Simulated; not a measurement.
# O2S2La2Cu2, r2SCAN with spin-orbit coupling: a self-consistent calculation at fixed positions

Program: an electronic-structure code (development build), plane waves with its own PAW datasets. The cell is strained, with displaced atoms. It was generated, and needn't be a real material.

## Input

Lengths are in Å, energies in eV and positions fractional. Keys for the starting density, mixing and convergence are left out.

```yaml
crystal:
  lattice:
    - [3.992491, 0.053605, 0.001334]
    - [0.053605, 4.017108, -0.009539]
    - [0.002844, -0.020331, 8.46122]
  atoms:
    - { symbol: O, position: [0.257623, 0.751372, 0.993769] }
    - { symbol: O, position: [0.734117, 0.257193, 0.006537] }
    - { symbol: S, position: [0.212461, 0.258771, 0.66445] }
    - { symbol: S, position: [0.770756, 0.738444, 0.347571] }
    - { symbol: La, position: [0.257744, 0.24844, 0.151499] }
    - { symbol: La, position: [0.736222, 0.756952, 0.846108] }
    - { symbol: Cu, position: [0.261118, 0.77573, 0.500038], spin: 1, spin_axis: [0.00034, -0.0024, 1.0] }
    - { symbol: Cu, position: [0.757135, 0.226221, 0.491139], spin: 1, spin_axis: [0.00034, -0.0024, 1.0] }
kpoints:
  mp_grid: { grid: [5, 5, 2], shift: [0.0, 0.5, 0.5] }
magnetization:
  noncollinear: true
  spin_orbit: true
scf:
  occupations: { method: gaussian, width: 0.2922 }
hamiltonian:
  pseudopotentials: { kind: paw_fr }
  xc: r2scan
basis:
  ecutwfc: 500
```

## Result

- Free energy: -28721.3246 eV per cell, -3590.1656 eV per atom (its zero depends on the PAW datasets)
- Energy extrapolated to zero smearing: -28721.3246 eV per cell
- Valence electrons: 84
- k-points at the start of the run: 50
- Spin: spinor wavefunctions, with every site's spin moment under 0.01 μB

Electrons near each atom are the smooth valence density's integral over a sphere (radii in Å: O 0.95, S 1.32, La 1.40, Cu 1.40). The spheres may overlap, only waves up to 11 Å⁻¹ are summed, and the values aren't ionic charges.

| Atom | Electrons |
|---|---|
| O 1 | 5.75 |
| O 2 | 5.75 |
| S 3 | 5.46 |
| S 4 | 5.50 |
| La 5 | 8.27 |
| La 6 | 8.26 |
| Cu 7 | 18.64 |
| Cu 8 | 18.68 |

Long-wave Fourier components of the smooth valence density, as the integral over the cell of the density times exp(-iG·r), in electrons:

| h k l | d, Å | Re | Im |
|---|---|---|---|
| 0 0 1 | 8.461 | -19.9 | -0.71 |
| 0 0 2 | 4.231 | 35.9 | 1.98 |
| 0 1 0 | 4.016 | 4.67 | -0.06 |
| 1 0 0 | 3.991 | -0.57 | 0.05 |
| 0 1 -1 | 3.635 | -0.55 | -0.34 |
| 0 1 1 | 3.621 | -8.74 | -0.19 |
| 1 0 1 | 3.611 | -3.02 | -0.19 |
| 1 0 -1 | 3.609 | 0.14 | -0.47 |
| 0 1 -2 | 2.920 | 15.3 | -0.02 |
| 0 1 2 | 2.906 | -6.46 | 0.64 |
| 1 0 2 | 2.904 | -13.7 | -0.12 |
| 1 0 -2 | 2.902 | 11.2 | 0.37 |
| 1 1 0 | 2.870 | 24.7 | -2.13 |
| 0 0 3 | 2.820 | -21.8 | -3.09 |

This state isn't known to be the ground state.
